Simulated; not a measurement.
# SbSe4Na3, B3LYP: a self-consistent calculation at fixed positions

Program: an electronic-structure code (development build), plane waves with its own PAW datasets. The cell is strained, with displaced atoms. It was generated, and needn't be a real material.

## Input

Lengths are in Å, energies in eV and positions fractional. Keys for the starting density, mixing and convergence are left out.

```yaml
crystal:
  lattice:
    - [-3.75705, 3.849303, 3.808163]
    - [3.859962, -3.859976, 3.921748]
    - [3.797219, 3.900145, -3.818836]
  atoms:
    - { symbol: Sb, position: [0.009896, 0.001613, 0.000404] }
    - { symbol: Se, position: [0.385076, 0.380522, 0.376737] }
    - { symbol: Se, position: [0.615157, 0.998505, 0.997547] }
    - { symbol: Se, position: [0.994895, 0.997582, 0.613322] }
    - { symbol: Se, position: [0.005829, 0.627235, 0.007188] }
    - { symbol: Na, position: [0.000225, 0.503335, 0.50451] }
    - { symbol: Na, position: [0.497415, 0.999848, 0.495975] }
    - { symbol: Na, position: [0.492932, 0.493496, 0.996288] }
kpoints:
  mp_grid: { grid: [2, 2, 2], shift: [0, 0, 0] }
magnetization:
  spin_polarized: false
scf:
  occupations: { method: fermi_dirac }
hamiltonian:
  pseudopotentials: { kind: paw }
  xc: b3lyp
basis:
  ecutwfc: 420
```

## Result

The hybrid ran on the mesh above. Its free energy and density were then corrected to a 4×3×4 mesh, by adding the change that a BLYP run showed between the two meshes.

- Free energy: -32891.8729 eV per cell, -4111.4841 eV per atom (its zero depends on the PAW datasets)
- Valence electrons: 106
- k-points at the start of the run: 8
- Spin: not polarised

Electrons near each atom are the smooth valence density's integral over a sphere (radii in Å: Sb 1.40, Se 1.40, Na 1.40). The spheres may overlap, only waves up to 11 Å⁻¹ are summed, and the values aren't ionic charges.

| Atom | Electrons |
|---|---|
| Sb 1 | 13.12 |
| Se 2 | 14.99 |
| Se 3 | 14.97 |
| Se 4 | 14.99 |
| Se 5 | 15.00 |
| Na 6 | 8.16 |
| Na 7 | 8.17 |
| Na 8 | 8.17 |

Long-wave Fourier components of the smooth valence density, as the integral over the cell of the density times exp(-iG·r), in electrons:

| h k l | d, Å | Re | Im |
|---|---|---|---|
| 0 1 0 | 5.513 | 12.5 | 0.57 |
| 0 1 -1 | 5.480 | 11.8 | -0.13 |
| 0 0 1 | 5.475 | 11.8 | -0.89 |
| 1 0 0 | 5.464 | 11.3 | -1.29 |
| 1 -1 0 | 5.418 | 11.8 | -1.34 |
| 1 0 -1 | 5.367 | 11.6 | -1.84 |
| 1 -1 1 | 3.875 | -5.67 | -0.61 |
| 1 1 -1 | 3.864 | -4.79 | 0.30 |
| 1 -1 -1 | 3.827 | -3.76 | -0.23 |
| 1 1 0 | 3.183 | -1.41 | 27.8 |
| 1 0 1 | 3.178 | -2.93 | 24.5 |
| 0 2 -1 | 3.178 | -2.96 | -26.2 |
| 0 1 1 | 3.174 | -2.03 | 26.4 |
| 1 -2 1 | 3.162 | -2.77 | 26.2 |

This state isn't known to be the ground state.
